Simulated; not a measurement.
# Na6Mo2O6N2, RPBE: a self-consistent calculation at fixed positions

Program: an electronic-structure code (development build), plane waves with its own PAW datasets. The cell is strained, with displaced atoms. It was generated, and needn't be a real material.

## Input

Lengths are in Å, energies in eV and positions fractional. Keys for the starting density, mixing and convergence are left out.

```yaml
crystal:
  lattice:
    - [7.137335, -0.17658, 0.056124]
    - [-0.152297, 6.119662, -0.011917]
    - [0.043672, -0.010752, 5.646552]
  atoms:
    - { symbol: Na, position: [0.244731, 0.320501, 0.992276] }
    - { symbol: Na, position: [0.266323, 0.676959, 0.484917] }
    - { symbol: Na, position: [0.765282, 0.333486, 0.986616] }
    - { symbol: Na, position: [0.741668, 0.66814, 0.478126] }
    - { symbol: Mo, position: [0.00171, 0.827002, 0.995903] }
    - { symbol: Mo, position: [0.49005, 0.165774, 0.504606] }
    - { symbol: O, position: [0.209552, 0.685744, 0.891143] }
    - { symbol: O, position: [0.291084, 0.295888, 0.391851] }
    - { symbol: O, position: [0.801933, 0.689201, 0.90745] }
    - { symbol: O, position: [0.695031, 0.314252, 0.400814] }
    - { symbol: Na, position: [0.505106, 0.832953, 0.982227] }
    - { symbol: Na, position: [0.993755, 0.165242, 0.479296] }
    - { symbol: "N", position: [0.507245, 0.169354, 0.815851] }
    - { symbol: "N", position: [0.993511, 0.820678, 0.318502] }
    - { symbol: O, position: [0.994698, 0.108427, 0.891748] }
    - { symbol: O, position: [0.500122, 0.901664, 0.399723] }
kpoints:
  mp_grid: { grid: [3, 3, 3], shift: [0.5, 0.5, 0.5] }
magnetization:
  spin_polarized: false
scf:
  occupations: { method: cold, width: 0.0228 }
  lower_state_search: "off"
hamiltonian:
  pseudopotentials: { kind: paw }
  xc: rpbe
basis:
  ecutwfc: 420
```

## Result

- Free energy: -23056.4491 eV per cell, -1441.0281 eV per atom (its zero depends on the PAW datasets)
- Energy extrapolated to zero smearing: -23056.4491 eV per cell
- Valence electrons: 128
- k-points at the start of the run: 14
- Spin: not polarised

Electrons near each atom are the smooth valence density's integral over a sphere (radii in Å: Na 1.40, Mo 1.40, O 0.95, N 1.02). The spheres may overlap, only waves up to 11 Å⁻¹ are summed, and the values aren't ionic charges.

| Atom | Electrons |
|---|---|
| Na 1 | 8.46 |
| Na 2 | 8.46 |
| Na 3 | 8.48 |
| Na 4 | 8.49 |
| Mo 5 | 14.32 |
| Mo 6 | 14.64 |
| O 7 | 5.73 |
| O 8 | 5.78 |
| O 9 | 5.86 |
| O 10 | 5.79 |
| Na 11 | 8.41 |
| Na 12 | 8.41 |
| N 13 | 5.01 |
| N 14 | 4.92 |
| O 15 | 5.75 |
| O 16 | 5.85 |

Long-wave Fourier components of the smooth valence density, as its integral over the cell times exp(-iG·r), in electrons:

| h k l | d, Å | Re | Im |
|---|---|---|---|
| 1 0 0 | 7.130 | -0.30 | 0.00 |
| 0 1 0 | 6.114 | 9.67 | -0.13 |
| 0 0 1 | 5.646 | -0.04 | -0.24 |
| 1 -1 0 | 4.759 | -0.11 | -11.6 |
| 1 1 0 | 4.532 | -1.45 | 9.17 |
| 1 0 1 | 4.460 | 17.5 | 1.21 |
| 1 0 -1 | 4.393 | 17.0 | 0.17 |
| 0 1 -1 | 4.155 | -1.09 | 10.5 |
| 0 1 1 | 4.141 | -0.99 | 11.7 |
| 1 -1 1 | 3.662 | 3.44 | -1.77 |
| 1 -1 -1 | 3.616 | 4.41 | 2.91 |
| 2 0 0 | 3.565 | 4.85 | 2.76 |
| 1 1 1 | 3.547 | 2.59 | 1.42 |
| 1 1 -1 | 3.521 | 3.85 | -0.14 |

This state isn't known to be the ground state.
